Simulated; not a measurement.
# Th2Se6Mn2, r2SCAN: a self-consistent calculation at fixed positions

Program: an electronic-structure code (development build), plane waves with its own PAW datasets. The cell is strained, with displaced atoms. It was generated, and needn't be a real material.

## Input

Lengths are in Å, energies in eV and positions fractional. Keys for the starting density, mixing and convergence are left out.

```yaml
crystal:
  lattice:
    - [4.153714, -0.066639, 0.033076]
    - [2.182633, -6.635199, -0.054803]
    - [-0.076225, -0.103578, -9.12329]
  atoms:
    - { symbol: Th, position: [0.739527, 0.510337, 0.745569] }
    - { symbol: Th, position: [0.248113, 0.501619, 0.255343] }
    - { symbol: Se, position: [0.07007, 0.840932, 0.747343] }
    - { symbol: Se, position: [0.934734, 0.160848, 0.245657] }
    - { symbol: Mn, position: [0.996322, 0.999576, 0.001289] }
    - { symbol: Mn, position: [0.017671, 0.996551, 0.499562] }
    - { symbol: Se, position: [0.344381, 0.285295, 0.942813] }
    - { symbol: Se, position: [0.631515, 0.707411, 0.44101] }
    - { symbol: Se, position: [0.647617, 0.699038, 0.060876] }
    - { symbol: Se, position: [0.349648, 0.283292, 0.560682] }
kpoints:
  mp_grid: { grid: [5, 3, 2], shift: [0.0, 0.0, 0.5] }
magnetization:
  spin_polarized: false
scf:
  occupations: { method: methfessel_paxton, width: 0.0105 }
  lower_state_search: "off"
hamiltonian:
  pseudopotentials: { kind: paw }
  xc: r2scan
basis:
  ecutwfc: 500
```

## Result

- Free energy: -67174.6419 eV per cell, -6717.4642 eV per atom (its zero depends on the PAW datasets)
- Energy extrapolated to zero smearing: -67174.6419 eV per cell
- Valence electrons: 150
- k-points at the start of the run: 15
- Spin: not polarised

Electrons near each atom are the smooth valence density's integral over a sphere (radii in Å: Th 1.40, Se 1.40, Mn 1.40). The spheres may overlap, only waves up to 11 Å⁻¹ are summed, and the values aren't ionic charges.

| Atom | Electrons |
|---|---|
| Th 1 | 8.41 |
| Th 2 | 8.41 |
| Se 3 | 15.15 |
| Se 4 | 15.11 |
| Mn 5 | 14.00 |
| Mn 6 | 14.04 |
| Se 7 | 15.04 |
| Se 8 | 15.11 |
| Se 9 | 15.09 |
| Se 10 | 15.07 |

Long-wave Fourier components of the smooth valence density, as its integral over the cell times exp(-iG·r), in electrons:

| h k l | d, Å | Re | Im |
|---|---|---|---|
| 0 0 1 | 9.121 | -0.40 | -0.33 |
| 0 1 0 | 6.598 | 10.2 | 0.31 |
| 0 1 1 | 5.404 | -4.63 | -0.29 |
| 0 1 -1 | 5.290 | 4.07 | -1.95 |
| 0 0 2 | 4.560 | 23.8 | -1.91 |
| 1 1 0 | 3.998 | 13.7 | -3.76 |
| 1 0 0 | 3.924 | 15.6 | -2.75 |
| 0 1 2 | 3.792 | 11.3 | -0.94 |
| 0 1 -2 | 3.712 | 12.0 | -0.35 |
| 1 1 -1 | 3.674 | 16.4 | 2.16 |
| 1 1 1 | 3.649 | -17.5 | 0.38 |
| 1 0 -1 | 3.635 | -12.5 | 2.20 |
| 1 0 1 | 3.575 | 15.3 | 2.19 |
| 0 2 0 | 3.299 | -19.2 | -3.21 |

This state isn't known to be the ground state.
